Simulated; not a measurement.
# Cu6S4NaSr, r2SCAN: a self-consistent calculation at fixed positions

Program: an electronic-structure code (development build), plane waves with its own PAW datasets. The cell is a crystal's, with a point defect. It was generated, and needn't be a real material.

## Input

Lengths are in Å, energies in eV and positions fractional. Keys for the starting density, mixing and convergence are left out.

```yaml
crystal:
  lattice:
    - [0.021089, 3.926249, 0.027512]
    - [7.170171, -1.923648, -0.01605]
    - [3.173997, -0.034878, -7.301416]
  atoms:
    - { symbol: Cu, position: [0.083946, 0.120082, 0.568449] }
    - { symbol: Cu, position: [0.976149, 0.901584, 0.398091] }
    - { symbol: S, position: [0.19807, 0.422916, 0.325477] }
    - { symbol: S, position: [0.804299, 0.595355, 0.659141] }
    - { symbol: Cu, position: [0.66495, 0.370852, 0.577756] }
    - { symbol: Cu, position: [0.324283, 0.634849, 0.393454] }
    - { symbol: Na, position: [0.168526, 0.255892, 0.948936] }
    - { symbol: Sr, position: [0.788597, 0.715054, 0.067152] }
    - { symbol: Cu, position: [0.567127, 0.187538, 0.380828] }
    - { symbol: Cu, position: [0.399676, 0.833947, 0.621563] }
    - { symbol: S, position: [0.462052, 0.013467, 0.787737] }
    - { symbol: S, position: [0.489763, 0.936134, 0.253887] }
kpoints:
  mp_grid: { grid: [5, 3, 3], shift: [0.5, 0.5, 0.0] }
magnetization:
  spin_polarized: false
scf:
  occupations: { method: fermi_dirac, width: 0.0925 }
  lower_state_search: "off"
hamiltonian:
  pseudopotentials: { kind: paw }
  xc: r2scan
total_charge: 1
basis:
  ecutwfc: 500
```

## Result

- Free energy: -48469.3362 eV per cell, -4039.1113 eV per atom (its zero depends on the PAW datasets)
- Energy extrapolated to zero smearing: -48469.3353 eV per cell
- Valence electrons: 156
- k-points at the start of the run: 23
- Spin: not polarised

Electrons near each atom are the smooth valence density's integral over a sphere (radii in Å: Cu 1.40, S 1.32, Na 1.40, Sr 1.40). The spheres may overlap, only waves up to 11 Å⁻¹ are summed, and the values aren't ionic charges.

| Atom | Electrons |
|---|---|
| Cu 1 | 18.84 |
| Cu 2 | 18.95 |
| S 3 | 6.10 |
| S 4 | 5.63 |
| Cu 5 | 18.98 |
| Cu 6 | 19.68 |
| Na 7 | 8.11 |
| Sr 8 | 8.00 |
| Cu 9 | 18.70 |
| Cu 10 | 18.71 |
| S 11 | 5.42 |
| S 12 | 5.76 |

Long-wave Fourier components of the smooth valence density, as its integral over the cell times exp(-iG·r), in electrons:

| h k l | d, Å | Re | Im |
|---|---|---|---|
| 0 0 1 | 7.300 | -75.8 | -6.91 |
| 0 1 0 | 6.584 | 18.3 | -0.73 |
| 0 1 1 | 6.296 | -3.87 | 4.58 |
| 0 1 -1 | 4.137 | -17.5 | 1.51 |
| 0 1 2 | 3.925 | 1.32 | -8.42 |
| 1 0 0 | 3.778 | -13.0 | -10.7 |
| 1 -1 0 | 3.746 | -0.68 | -7.42 |
| 0 0 2 | 3.650 | 28.2 | 6.90 |
| 0 2 1 | 3.584 | -12.8 | -1.99 |
| 1 -1 -1 | 3.519 | 6.23 | 11.3 |
| 1 0 1 | 3.503 | 9.64 | 3.54 |
| 0 2 0 | 3.292 | -18.3 | 1.45 |
| 1 0 -1 | 3.225 | 9.93 | 5.65 |
| 1 -1 1 | 3.173 | 13.7 | 6.60 |

This state isn't known to be the ground state.
